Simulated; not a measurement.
# S4Cs3H, r2SCAN: a self-consistent calculation at fixed positions

Program: an electronic-structure code (development build), plane waves with its own PAW datasets. The cell is a known structure type with other elements put in, then strained and with its atoms displaced. It was generated, and needn't be a real material.

## Input

Lengths are in Å, energies in eV and positions fractional. Keys for the starting density, mixing and convergence are left out.

```yaml
crystal:
  lattice:
    - [-4.450887, 4.239447, 4.285194]
    - [4.366699, -4.106939, 4.068498]
    - [4.3448, 4.000853, -4.152686]
  atoms:
    - { symbol: S, position: [0.399109, 0.382986, 0.384954] }
    - { symbol: S, position: [0.617926, 0.970658, 0.967021] }
    - { symbol: S, position: [0.00599, 0.009636, 0.637579] }
    - { symbol: S, position: [0.968371, 0.643519, 0.990932] }
    - { symbol: Cs, position: [0.979444, 0.507044, 0.490442] }
    - { symbol: Cs, position: [0.476506, 0.989715, 0.430802] }
    - { symbol: Cs, position: [0.521801, 0.476067, 0.016323] }
    - { symbol: H, position: [0.993272, 0.981477, 0.947897] }
kpoints:
  mp_grid: { grid: [3, 3, 3], shift: [0.0, 0.0, 0.5] }
magnetization:
  spin_polarized: false
scf:
  occupations: { method: fermi_dirac, width: 0.0585 }
  lower_state_search: "off"
hamiltonian:
  pseudopotentials: { kind: paw }
  xc: r2scan
basis:
  ecutwfc: 500
```

## Result

- Free energy: -20695.2914 eV per cell, -2586.9114 eV per atom (its zero depends on the PAW datasets)
- Energy extrapolated to zero smearing: -20695.1587 eV per cell
- Valence electrons: 52
- k-points at the start of the run: 14
- Spin: not polarised

Electrons near each atom are the smooth valence density's integral over a sphere (radii in Å: S 1.32, Cs 1.40, H 0.66). The spheres may overlap, only waves up to 11 Å⁻¹ are summed, and the values aren't ionic charges.

| Atom | Electrons |
|---|---|
| S 1 | 4.95 |
| S 2 | 4.92 |
| S 3 | 4.94 |
| S 4 | 4.96 |
| Cs 5 | 6.68 |
| Cs 6 | 6.69 |
| Cs 7 | 6.69 |
| H 8 | 0.37 |

Long-wave Fourier components of the smooth valence density, as its integral over the cell times exp(-iG·r), in electrons:

| h k l | d, Å | Re | Im |
|---|---|---|---|
| 1 0 -1 | 6.085 | -2.34 | -1.68 |
| 1 -1 0 | 6.058 | -1.10 | -4.45 |
| 0 1 0 | 5.970 | -2.51 | 1.01 |
| 1 0 0 | 5.958 | -3.42 | 2.05 |
| 0 0 1 | 5.911 | -2.22 | -1.70 |
| 0 1 -1 | 5.773 | -1.35 | 0.28 |
| 1 -1 -1 | 4.354 | 6.29 | -2.40 |
| 1 1 -1 | 4.175 | 3.40 | -0.20 |
| 1 -1 1 | 4.118 | 3.61 | 1.43 |
| 2 -1 -1 | 3.569 | -4.36 | -6.64 |
| 2 0 -1 | 3.498 | -5.66 | -7.16 |
| 1 -2 0 | 3.483 | -4.86 | 10.8 |
| 2 -1 0 | 3.476 | -3.62 | -6.73 |
| 1 0 -2 | 3.470 | -3.19 | 10.7 |

This state isn't known to be the ground state.
